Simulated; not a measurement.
# AgPbF6Pt, r2SCAN: a self-consistent calculation at fixed positions

Program: an electronic-structure code (development build), plane waves with its own PAW datasets. The cell is a crystal's, with a point defect. It was generated, and needn't be a real material.

## Input

Lengths are in Å, energies in eV and positions fractional. Keys for the starting density, mixing and convergence are left out.

```yaml
crystal:
  lattice:
    - [2.763416, 4.837678, -0.003637]
    - [-2.752097, 4.831143, -0.003241]
    - [-2.756221, 1.604679, 4.850544]
  atoms:
    - { symbol: Ag, position: [0.956706, 0.030302, 0.995138] }
    - { symbol: Pb, position: [0.51224, 0.991013, 0.502786] }
    - { symbol: F, position: [0.227382, 0.851546, 0.749093] }
    - { symbol: F, position: [0.890162, 0.518582, 0.713913] }
    - { symbol: F, position: [0.599513, 0.103902, 0.779574] }
    - { symbol: F, position: [0.735094, 0.186017, 0.207316] }
    - { symbol: F, position: [0.085237, 0.541049, 0.22347] }
    - { symbol: F, position: [0.37842, 0.876079, 0.254838] }
    - { symbol: Pt, position: [0.172916, 0.560272, 0.588274] }
kpoints:
  mp_grid: { grid: [4, 5, 4], shift: [0.5, 0.0, 0.5] }
magnetization:
  spin_polarized: false
scf:
  occupations: { method: fermi_dirac }
  lower_state_search: "off"
hamiltonian:
  pseudopotentials: { kind: paw }
  xc: r2scan
basis:
  ecutwfc: 500
```

## Result

- Free energy: -36911.6515 eV per cell, -4101.2946 eV per atom (its zero depends on the PAW datasets)
- Energy extrapolated to zero smearing: -36911.5435 eV per cell
- Valence electrons: 93
- k-points at the start of the run: 40
- Spin: not polarised

Electrons near each atom are the smooth valence density's integral over a sphere (radii in Å: Ag 1.40, Pb 1.40, F 0.96, Pt 1.40). The spheres may overlap, only waves up to 11 Å⁻¹ are summed, and the values aren't ionic charges.

| Atom | Electrons |
|---|---|
| Ag 1 | 18.32 |
| Pb 2 | 12.13 |
| F 3 | 6.68 |
| F 4 | 6.90 |
| F 5 | 6.78 |
| F 6 | 6.74 |
| F 7 | 6.71 |
| F 8 | 6.71 |
| Pt 9 | 17.08 |

Long-wave Fourier components of the smooth valence density, as its integral over the cell times exp(-iG·r), in electrons:

| h k l | d, Å | Re | Im |
|---|---|---|---|
| 0 0 1 | 4.851 | -4.52 | 8.11 |
| 1 1 0 | 4.590 | 3.36 | 16.4 |
| 1 0 0 | 4.554 | 12.4 | -7.42 |
| 0 1 1 | 4.546 | 13.8 | -14.6 |
| 1 1 1 | 4.024 | 21.2 | -9.27 |
| 1 0 -1 | 4.006 | 13.7 | 10.4 |
| 0 1 0 | 4.000 | 15.0 | 4.72 |
| 1 1 -1 | 2.909 | 26.2 | -2.77 |
| 1 0 1 | 2.897 | 16.3 | 14.6 |
| 0 1 2 | 2.896 | 14.6 | 11.0 |
| 2 1 0 | 2.785 | 13.8 | 7.69 |
| 1 2 1 | 2.780 | 6.12 | 5.85 |
| 1 -1 -1 | 2.758 | 14.9 | 1.58 |
| 1 1 2 | 2.492 | 12.3 | 6.83 |

This state isn't known to be the ground state.
